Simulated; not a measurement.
# Ca6Ga2O2, a composed functional: a self-consistent calculation at fixed positions

Program: an electronic-structure code (development build), plane waves with its own PAW datasets. The cell is disordered. It was generated, and needn't be a real material.

## Input

Lengths are in Å, energies in eV and positions fractional. Keys for the starting density, mixing and convergence are left out.

```yaml
crystal:
  lattice:
    - [5.146192, -1.624179, 0.419405]
    - [-0.515358, 6.492917, -1.147843]
    - [-1.250409, 0.958933, 6.888996]
  atoms:
    - { symbol: Ca, position: [0.129564, 0.565934, 0.385087] }
    - { symbol: Ca, position: [0.025924, 0.958741, 0.951749] }
    - { symbol: Ca, position: [0.624329, 0.617279, 0.189872] }
    - { symbol: Ca, position: [0.455067, 0.708385, 0.770822] }
    - { symbol: Ca, position: [0.538537, 0.137657, 0.550122] }
    - { symbol: Ca, position: [0.622526, 0.172165, 0.008944] }
    - { symbol: Ga, position: [0.014304, 0.122361, 0.454043] }
    - { symbol: Ga, position: [0.057283, 0.545383, 0.987888] }
    - { symbol: O, position: [0.335683, 0.924288, 0.230205] }
    - { symbol: O, position: [0.267481, 0.259922, 0.752913] }
kpoints:
  mp_grid: { grid: [4, 3, 3], shift: [0.0, 0.0, 0.0] }
magnetization:
  spin_polarized: false
scf:
  occupations: { method: fermi_dirac, width: 0.0406 }
  lower_state_search: "off"
hamiltonian:
  pseudopotentials: { kind: paw }
  xc:
    exchange: { pbe: { weight: 1.0, kappa: 1.105, mu: 0.2176 } }
    correlation: pbe
basis:
  ecutwfc: 420
```

## Result

- Free energy: -19616.5116 eV per cell, -1961.6512 eV per atom (its zero depends on the PAW datasets)
- Energy extrapolated to zero smearing: -19616.4965 eV per cell
- Valence electrons: 98
- k-points at the start of the run: 19
- Spin: not polarised

Electrons near each atom are the smooth valence density's integral over a sphere (radii in Å: Ca 1.40, Ga 1.40, O 0.95). The spheres may overlap, only waves up to 11 Å⁻¹ are summed, and the values aren't ionic charges.

| Atom | Electrons |
|---|---|
| Ca 1 | 8.59 |
| Ca 2 | 8.60 |
| Ca 3 | 8.55 |
| Ca 4 | 8.60 |
| Ca 5 | 8.52 |
| Ca 6 | 8.60 |
| Ga 7 | 11.86 |
| Ga 8 | 12.09 |
| O 9 | 5.50 |
| O 10 | 5.49 |

Long-wave Fourier components of the smooth valence density, as its integral over the cell times exp(-iG·r), in electrons:

| h k l | d, Å | Re | Im |
|---|---|---|---|
| 0 0 1 | 6.981 | 7.89 | -2.87 |
| 0 1 0 | 6.092 | 3.25 | -2.45 |
| 1 0 0 | 4.943 | 5.31 | -11.4 |
| 1 -1 0 | 4.876 | -7.77 | 5.02 |
| 0 1 -1 | 4.784 | -14.7 | 8.83 |
| 0 1 1 | 4.419 | -3.28 | 14.6 |
| 1 0 -1 | 4.362 | -2.82 | 9.50 |
| 1 -1 -1 | 4.173 | -2.55 | -12.9 |
| 1 -1 1 | 3.843 | -10.6 | -3.04 |
| 1 0 1 | 3.770 | 4.86 | -1.10 |
| 0 0 2 | 3.491 | 15.0 | 8.64 |
| 1 1 0 | 3.267 | -0.28 | 0.91 |
| 1 -2 0 | 3.209 | 15.7 | -4.80 |
| 0 1 -2 | 3.139 | 8.59 | -14.8 |

This state isn't known to be the ground state.
